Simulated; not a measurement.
# Ho6Ag4Ge6, PBE: a self-consistent calculation at fixed positions

Program: an electronic-structure code (development build), plane waves with its own PAW datasets. The cell is a known structure type with other elements put in, at an estimated volume. It was generated, and needn't be a real material.

## Input

Lengths are in Å, energies in eV and positions fractional. Keys for the starting density, mixing and convergence are left out.

```yaml
crystal:
  lattice:
    - [6.811565, 0.0, 0.0]
    - [0.0, 6.811565, 0.0]
    - [0.0, 0.0, 6.860148]
  atoms:
    - { symbol: Ho, position: [0.75, 0.25, 0.25] }
    - { symbol: Ho, position: [0.25, 0.75, 0.75] }
    - { symbol: Ag, position: [0.0, 0.0, 0.0] }
    - { symbol: Ag, position: [0.5, 0.0, 0.5] }
    - { symbol: Ag, position: [0.5, 0.5, 0.0] }
    - { symbol: Ag, position: [0.0, 0.5, 0.5] }
    - { symbol: Ge, position: [0.25, 0.25, 0.25] }
    - { symbol: Ge, position: [0.25, 0.25, 0.75] }
    - { symbol: Ge, position: [0.75, 0.75, 0.75] }
    - { symbol: Ge, position: [0.75, 0.75, 0.25] }
    - { symbol: Ho, position: [0.0, 0.0, 0.5] }
    - { symbol: Ho, position: [0.5, 0.0, 0.0] }
    - { symbol: Ho, position: [0.5, 0.5, 0.5] }
    - { symbol: Ho, position: [0.0, 0.5, 0.0] }
    - { symbol: Ge, position: [0.25, 0.75, 0.25] }
    - { symbol: Ge, position: [0.75, 0.25, 0.75] }
kpoints:
  mp_grid: { grid: [3, 3, 3], shift: [0.5, 0.5, 0.5] }
magnetization:
  spin_polarized: false
scf:
  occupations: { method: fermi_dirac }
  lower_state_search: "off"
hamiltonian:
  pseudopotentials: { kind: paw }
  xc: pbe
basis:
  ecutwfc: 420
```

## Result

- Free energy: -124037.9178 eV per cell, -7752.3699 eV per atom (its zero depends on the PAW datasets)
- Energy extrapolated to zero smearing: -124036.1679 eV per cell
- Valence electrons: 286
- k-points at the start of the run: 6
- Spin: not polarised

Electrons near each atom are the smooth valence density's integral over a sphere (radii in Å: Ho 1.40, Ag 1.40, Ge 1.40). The spheres may overlap, only waves up to 11 Å⁻¹ are summed, and the values aren't ionic charges.

| Atom | Electrons |
|---|---|
| Ho 1 | 19.21 |
| Ho 2 | 19.21 |
| Ag 3 | 18.03 |
| Ag 4 | 18.03 |
| Ag 5 | 18.03 |
| Ag 6 | 18.03 |
| Ge 7 | 12.87 |
| Ge 8 | 12.87 |
| Ge 9 | 12.87 |
| Ge 10 | 12.87 |
| Ho 11 | 19.09 |
| Ho 12 | 19.09 |
| Ho 13 | 19.09 |
| Ho 14 | 19.09 |
| Ge 15 | 12.86 |
| Ge 16 | 12.86 |

Long-wave Fourier components of the smooth valence density, as its integral over the cell times exp(-iG·r), in electrons:

| h k l | d, Å | Re | Im |
|---|---|---|---|
| 0 1 1 | 4.834 | -10.7 | 0.00 |
| 0 1 -1 | 4.834 | 10.7 | 0.00 |
| 1 0 1 | 4.834 | 10.7 | 0.00 |
| 1 0 -1 | 4.834 | -10.7 | 0.00 |
| 1 1 0 | 4.816 | 10.7 | 0.00 |
| 1 -1 0 | 4.816 | -10.7 | 0.00 |
| 1 1 1 | 3.942 | -4.30 | 0.00 |
| 1 1 -1 | 3.942 | -4.30 | 0.00 |
| 1 -1 1 | 3.942 | -4.30 | 0.00 |
| 1 -1 -1 | 3.942 | -4.30 | 0.00 |
| 0 0 2 | 3.430 | 22.3 | 0.00 |
| 0 2 0 | 3.406 | 22.2 | 0.00 |
| 2 0 0 | 3.406 | 22.2 | 0.00 |
| 1 1 2 | 2.794 | -7.25 | 0.00 |

This state isn't known to be the ground state.
